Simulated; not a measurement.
# S4Bi4Cl4, PBE: a self-consistent calculation at fixed positions

Program: an electronic-structure code (development build), plane waves with its own PAW datasets. The cell is strained, with displaced atoms. It was generated, and needn't be a real material.

## Input

Lengths are in Å, energies in eV and positions fractional. Keys for the starting density, mixing and convergence are left out.

```yaml
crystal:
  lattice:
    - [7.771365, -0.049617, -0.032863]
    - [-0.025577, 4.008594, -0.004212]
    - [-0.042366, -0.010534, 10.421511]
  atoms:
    - { symbol: S, position: [0.808592, 0.146888, 0.961783] }
    - { symbol: S, position: [0.642544, 0.798756, 0.445623] }
    - { symbol: S, position: [0.339536, 0.292821, 0.546881] }
    - { symbol: S, position: [0.197855, 0.776172, 0.035877] }
    - { symbol: Bi, position: [0.175201, 0.301739, 0.870071] }
    - { symbol: Bi, position: [0.376759, 0.843639, 0.378391] }
    - { symbol: Bi, position: [0.629122, 0.268541, 0.615698] }
    - { symbol: Bi, position: [0.85655, 0.666118, 0.137369] }
    - { symbol: Cl, position: [0.504367, 0.248457, 0.179159] }
    - { symbol: Cl, position: [0.948455, 0.742524, 0.699923] }
    - { symbol: Cl, position: [0.996859, 0.150182, 0.305539] }
    - { symbol: Cl, position: [0.505617, 0.798178, 0.81972] }
kpoints:
  mp_grid: { grid: [3, 5, 2], shift: [0.5, 0.0, 0.0] }
magnetization:
  spin_polarized: false
scf:
  occupations: { method: fermi_dirac }
  lower_state_search: "off"
hamiltonian:
  pseudopotentials: { kind: paw }
  xc: pbe
basis:
  ecutwfc: 420
```

## Result

- Free energy: -57517.2452 eV per cell, -4793.1038 eV per atom (its zero depends on the PAW datasets)
- Energy extrapolated to zero smearing: -57517.2445 eV per cell
- Valence electrons: 112
- k-points at the start of the run: 16
- Spin: not polarised

Electrons near each atom are the smooth valence density's integral over a sphere (radii in Å: S 1.32, Bi 1.40, Cl 1.28). The spheres may overlap, only waves up to 11 Å⁻¹ are summed, and the values aren't ionic charges.

| Atom | Electrons |
|---|---|
| S 1 | 5.16 |
| S 2 | 5.63 |
| S 3 | 5.47 |
| S 4 | 5.23 |
| Bi 5 | 12.56 |
| Bi 6 | 12.94 |
| Bi 7 | 12.74 |
| Bi 8 | 12.56 |
| Cl 9 | 6.14 |
| Cl 10 | 6.15 |
| Cl 11 | 6.19 |
| Cl 12 | 6.13 |

Long-wave Fourier components of the smooth valence density, as its integral over the cell times exp(-iG·r), in electrons:

| h k l | d, Å | Re | Im |
|---|---|---|---|
| 0 0 1 | 10.421 | -0.22 | -0.88 |
| 1 0 0 | 7.771 | -7.08 | 1.09 |
| 1 0 -1 | 6.255 | 19.5 | -0.67 |
| 1 0 1 | 6.205 | 23.5 | -2.96 |
| 0 0 2 | 5.211 | -1.05 | 0.89 |
| 1 0 -2 | 4.345 | -31.0 | -0.35 |
| 1 0 2 | 4.311 | 20.6 | -4.02 |
| 0 1 0 | 4.008 | 3.35 | -1.03 |
| 2 0 0 | 3.885 | 1.53 | 4.14 |
| 0 1 -1 | 3.744 | -18.2 | 5.73 |
| 0 1 1 | 3.739 | 6.41 | -3.78 |
| 2 0 -1 | 3.651 | -26.6 | 4.04 |
| 2 0 1 | 3.631 | 12.7 | -3.49 |
| 1 -1 0 | 3.581 | -2.44 | -4.83 |

This state isn't known to be the ground state.
